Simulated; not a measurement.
# MnBi, LDA with spin-orbit coupling: a self-consistent calculation at fixed positions

Program: an electronic-structure code (development build), plane waves with its own PAW datasets. The cell is a known structure type with other elements put in, at an estimated volume. It was generated, and needn't be a real material.

## Input

Lengths are in Å, energies in eV and positions fractional. Keys for the starting density, mixing and convergence are left out.

```yaml
crystal:
  lattice:
    - [0.0, 2.901336, 2.901336]
    - [2.901336, 0.0, 2.901336]
    - [2.901336, 2.901336, 0.0]
  atoms:
    - { symbol: Mn, position: [0.0, 0.0, 0.0] }
    - { symbol: Bi, position: [0.5, 0.5, 0.5] }
kpoints:
  mp_grid: { grid: [5, 5, 5], shift: [0.0, 0.0, 0.0] }
magnetization:
  noncollinear: true
  spin_orbit: true
scf:
  occupations: { method: gaussian, width: 0.0327 }
hamiltonian:
  pseudopotentials: { kind: paw_fr }
  xc: lda
basis:
  ecutwfc: 420
```

## Result

- Free energy: -15964.2249 eV per cell, -7982.1124 eV per atom (its zero depends on the PAW datasets)
- Energy extrapolated to zero smearing: -15964.2238 eV per cell
- Valence electrons: 30
- k-points at the start of the run: 10
- Spin: spinor wavefunctions, with every site's spin moment under 0.01 μB

Electrons near each atom are the smooth valence density's integral over a sphere (radii in Å: Mn 1.40, Bi 1.40). The spheres may overlap, only waves up to 11 Å⁻¹ are summed, and the values aren't ionic charges.

| Atom | Electrons |
|---|---|
| Mn 1 | 14.11 |
| Bi 2 | 12.91 |

Long-wave Fourier components of the smooth valence density, as the integral over the cell of the density times exp(-iG·r), in electrons:

| h k l | d, Å | Re | Im |
|---|---|---|---|
| 0 1 0 | 3.350 | 2.23 | 0.00 |
| 1 0 0 | 3.350 | 2.23 | 0.00 |
| 0 0 1 | 3.350 | 2.23 | 0.00 |
| 1 1 1 | 3.350 | 2.23 | 0.00 |
| 0 1 1 | 2.901 | 17.7 | 0.00 |
| 1 0 1 | 2.901 | 17.7 | 0.00 |
| 1 1 0 | 2.901 | 17.7 | 0.00 |
| 1 -1 0 | 2.052 | 12.3 | 0.00 |
| 0 1 -1 | 2.052 | 12.3 | 0.00 |
| 1 0 -1 | 2.052 | 12.3 | 0.00 |
| 1 2 1 | 2.052 | 12.3 | 0.00 |
| 2 1 1 | 2.052 | 12.3 | 0.00 |
| 1 1 2 | 2.052 | 12.3 | 0.00 |
| 0 2 1 | 1.750 | 3.24 | 0.00 |

A later search on this cell and these settings reached a lower state, so the state above isn't the ground state.
